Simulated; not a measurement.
# P2Ir2Ni, r2SCAN +U: a self-consistent calculation at fixed positions

Program: an electronic-structure code (development build), plane waves with its own PAW datasets. The cell is a known structure type with other elements put in, then strained and with its atoms displaced. It was generated, and needn't be a real material.

## Input

Lengths are in Å, energies in eV and positions fractional. Keys for the starting density, mixing and convergence are left out.

```yaml
crystal:
  lattice:
    - [-0.132344, 3.648822, 0.071539]
    - [3.533891, -0.132344, -0.009455]
    - [1.715836, 1.644277, -5.779423]
  atoms:
    - { symbol: P, position: [0.363791, 0.380463, 0.27181] }
    - { symbol: P, position: [0.624875, 0.62829, 0.706969] }
    - { symbol: Ir, position: [0.773766, 0.263099, 0.503755] }
    - { symbol: Ir, position: [0.235812, 0.711444, 0.508552] }
    - { symbol: Ni, position: [0.001275, 0.020437, 0.982351] }
kpoints:
  mp_grid: { grid: [5, 5, 3], shift: [0.5, 0.5, 0.0] }
magnetization:
  spin_polarized: false
scf:
  occupations: { method: gaussian, width: 0.1663 }
  lower_state_search: "off"
hamiltonian:
  pseudopotentials: { kind: paw }
  xc: r2scan
  hubbard:
    projectors: all-electron-ortho-atomic
    sites: [{ species: Ni, l: d, u_eff: 3.97 }]
basis:
  ecutwfc: 500
```

## Result

- Free energy: -31254.8737 eV per cell, -6250.9747 eV per atom (its zero depends on the PAW datasets)
- Energy extrapolated to zero smearing: -31254.8592 eV per cell
- Valence electrons: 62
- k-points at the start of the run: 38
- Spin: not polarised

Electrons near each atom are the smooth valence density's integral over a sphere (radii in Å: P 1.39, Ir 1.40, Ni 1.38). The spheres may overlap, only waves up to 11 Å⁻¹ are summed, and the values aren't ionic charges.

| Atom | Electrons |
|---|---|
| P 1 | 5.62 |
| P 2 | 6.38 |
| Ir 3 | 17.31 |
| Ir 4 | 17.34 |
| Ni 5 | 17.08 |

Eigenvalues of the Hubbard occupation matrices (for one spin):

- Ni 5 3d: 0.89 0.90 0.92 0.94 0.96

Long-wave Fourier components of the smooth valence density, as its integral over the cell times exp(-iG·r), in electrons:

| h k l | d, Å | Re | Im |
|---|---|---|---|
| 0 0 1 | 5.807 | -14.1 | 2.87 |
| 1 0 0 | 3.512 | 14.1 | -0.30 |
| 1 0 1 | 3.435 | 9.48 | 1.38 |
| 0 1 1 | 3.377 | 15.3 | -0.23 |
| 0 1 0 | 3.372 | 7.53 | -2.06 |
| 0 0 2 | 2.904 | 29.5 | 1.07 |
| 1 0 -1 | 2.705 | 12.9 | -1.64 |
| 1 -1 0 | 2.631 | -2.01 | 3.65 |
| 0 1 2 | 2.611 | 12.7 | 1.44 |
| 0 1 -1 | 2.603 | 17.5 | -2.87 |
| 1 0 2 | 2.602 | 16.2 | 2.93 |
| 1 1 1 | 2.445 | -0.97 | -0.31 |
| 1 -1 -1 | 2.425 | 27.3 | -1.05 |
| 1 -1 1 | 2.370 | 26.5 | 0.48 |

This state isn't known to be the ground state.
